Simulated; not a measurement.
# Mn2Sb2S4Br2, PBEsol +U: a self-consistent calculation at fixed positions

Program: an electronic-structure code (development build), plane waves with its own PAW datasets. The cell is strained, with displaced atoms. It was generated, and needn't be a real material.

## Input

Lengths are in Å, energies in eV and positions fractional. Keys for the starting density, mixing and convergence are left out.

```yaml
crystal:
  lattice:
    - [-0.020753, 3.612689, 0.040934]
    - [6.471312, -1.840482, 0.112221]
    - [-0.030127, -0.102771, -9.160893]
  atoms:
    - { symbol: Mn, position: [0.990239, 0.002708, 0.481041], spin: 4.5 }
    - { symbol: Sb, position: [0.2824, 0.606383, 0.807202] }
    - { symbol: Sb, position: [0.744429, 0.417263, 0.188898] }
    - { symbol: S, position: [0.933645, 0.847108, 0.743189] }
    - { symbol: S, position: [0.036232, 0.153736, 0.249997] }
    - { symbol: Br, position: [0.381327, 0.731744, 0.452417] }
    - { symbol: Br, position: [0.61346, 0.265242, 0.573132] }
    - { symbol: S, position: [0.302792, 0.717681, 0.061556] }
    - { symbol: S, position: [0.663353, 0.283478, 0.944753] }
    - { symbol: Mn, position: [0.971049, 0.970899, 0.988195], spin: -4.5 }
kpoints:
  mp_grid: { grid: [5, 3, 2], shift: [0.5, 0.0, 0.0] }
magnetization:
  spin_polarized: true
scf:
  occupations: { method: fermi_dirac }
hamiltonian:
  pseudopotentials: { kind: paw }
  xc: pbesol
  hubbard:
    projectors: all-electron-ortho-atomic
    sites: [{ species: Mn, l: d, u_eff: 1.66 }]
    double_counting: amf
basis:
  ecutwfc: 420
```

## Result

- Free energy: -29569.9444 eV per cell, -2956.9944 eV per atom (its zero depends on the PAW datasets)
- Energy extrapolated to zero smearing: -29569.9397 eV per cell
- Valence electrons: 98
- k-points at the start of the run: 16
- Spin: collinear
- Total spin moment of the cell: about 0.0 μB

Electrons near each atom are the smooth valence density's integral over a sphere (radii in Å: Mn 1.40, Sb 1.40, S 1.32, Br 1.40). The spheres may overlap, only waves up to 11 Å⁻¹ are summed, and the values aren't ionic charges. The spin moments are the program's own, from other spheres that don't overlap.

| Atom | Electrons | Spin moment, μB |
|---|---|---|
| Mn 1 | 14.22 | 3.96 |
| Sb 2 | 13.11 | -0.01 |
| Sb 3 | 13.13 | -0.01 |
| S 4 | 5.48 | -0.02 |
| S 5 | 5.44 | -0.01 |
| Br 6 | 6.16 | 0.08 |
| Br 7 | 6.11 | 0.08 |
| S 8 | 5.41 | -0.05 |
| S 9 | 5.33 | -0.03 |
| Mn 10 | 14.09 | -3.96 |

Long-wave Fourier components of the smooth valence density, as its integral over the cell times exp(-iG·r), in electrons:

| h k l | d, Å | Re | Im |
|---|---|---|---|
| 0 0 1 | 9.157 | 8.36 | 0.22 |
| 0 1 0 | 6.460 | 7.92 | 3.71 |
| 0 1 -1 | 5.339 | 4.96 | 2.21 |
| 0 1 1 | 5.220 | -21.4 | 2.66 |
| 0 0 2 | 4.578 | 12.3 | 2.68 |
| 0 1 -2 | 3.778 | 37.9 | -3.72 |
| 0 1 2 | 3.694 | 20.7 | 6.60 |
| 1 -1 0 | 3.489 | 9.20 | 0.84 |
| 1 0 0 | 3.468 | 17.8 | 3.13 |
| 1 -1 -1 | 3.277 | 4.70 | -1.55 |
| 1 0 -1 | 3.274 | -10.7 | 4.17 |
| 1 -1 1 | 3.243 | -12.6 | -1.67 |
| 0 2 0 | 3.230 | 13.8 | 2.40 |
| 1 0 1 | 3.213 | 13.0 | -1.13 |

This state isn't known to be the ground state.
